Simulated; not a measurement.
# As2YbMg2, r2SCAN +U: a self-consistent calculation at fixed positions

Program: an electronic-structure code (development build), plane waves with its own PAW datasets. The cell is a known structure type with other elements put in, then strained and with its atoms displaced. It was generated, and needn't be a real material.

## Input

Lengths are in Å, energies in eV and positions fractional. Keys for the starting density, mixing and convergence are left out.

```yaml
crystal:
  lattice:
    - [4.406059, 0.01791, 0.041121]
    - [-2.187519, 3.835809, -0.012019]
    - [0.066677, 0.015993, 7.227838]
  atoms:
    - { symbol: As, position: [0.651036, 0.295614, 0.244374] }
    - { symbol: As, position: [0.315507, 0.659798, 0.761657] }
    - { symbol: Yb, position: [0.970671, 0.989015, 0.010975] }
    - { symbol: Mg, position: [0.674528, 0.342766, 0.639086] }
    - { symbol: Mg, position: [0.3312, 0.664061, 0.368325] }
kpoints:
  mp_grid: { grid: [5, 5, 3], shift: [0.0, 0.0, 0.5] }
magnetization:
  spin_polarized: true
scf:
  occupations: { method: gaussian, width: 0.0238 }
hamiltonian:
  pseudopotentials: { kind: paw }
  xc: r2scan
  hubbard:
    projectors: all-electron-ortho-atomic
    sites: [{ species: Yb, l: f, u_eff: 2.2 }]
basis:
  ecutwfc: 500
```

## Result

- Free energy: -27393.0415 eV per cell, -5478.6083 eV per atom (its zero depends on the PAW datasets)
- Energy extrapolated to zero smearing: -27393.0415 eV per cell
- Valence electrons: 74
- k-points at the start of the run: 38
- Spin: collinear, with every site's spin moment under 0.01 μB

Electrons near each atom are the smooth valence density's integral over a sphere (radii in Å: As 1.40, Yb 1.40, Mg 1.40). The spheres may overlap, only waves up to 11 Å⁻¹ are summed, and the values aren't ionic charges.

| Atom | Electrons |
|---|---|
| As 1 | 14.23 |
| As 2 | 14.20 |
| Yb 3 | 22.05 |
| Mg 4 | 8.89 |
| Mg 5 | 8.90 |

Eigenvalues of the Hubbard occupation matrices (spin up; spin down):

- Yb 3 4f: 0.99 0.99 0.99 0.99 1.00 1.00 1.00; 0.99 0.99 0.99 0.99 1.00 1.00 1.00

Long-wave Fourier components of the smooth valence density, as its integral over the cell times exp(-iG·r), in electrons:

| h k l | d, Å | Re | Im |
|---|---|---|---|
| 0 0 1 | 7.227 | 11.5 | -1.26 |
| 0 1 0 | 3.845 | 0.72 | 0.09 |
| 1 0 0 | 3.836 | -0.54 | 2.33 |
| 1 -1 0 | 3.809 | -2.92 | 2.60 |
| 0 0 2 | 3.613 | -6.56 | -1.57 |
| 1 0 1 | 3.414 | 30.9 | 3.87 |
| 0 1 1 | 3.400 | 12.0 | -3.14 |
| 1 -1 1 | 3.389 | 13.8 | 1.53 |
| 0 1 -1 | 3.388 | 32.4 | 5.51 |
| 1 0 -1 | 3.363 | 12.1 | 2.07 |
| 1 -1 -1 | 3.351 | 29.3 | 2.80 |
| 1 0 2 | 2.655 | 38.6 | 0.60 |
| 1 -1 2 | 2.640 | 13.8 | -0.55 |
| 0 1 2 | 2.639 | 10.7 | 0.25 |

This state isn't known to be the ground state.
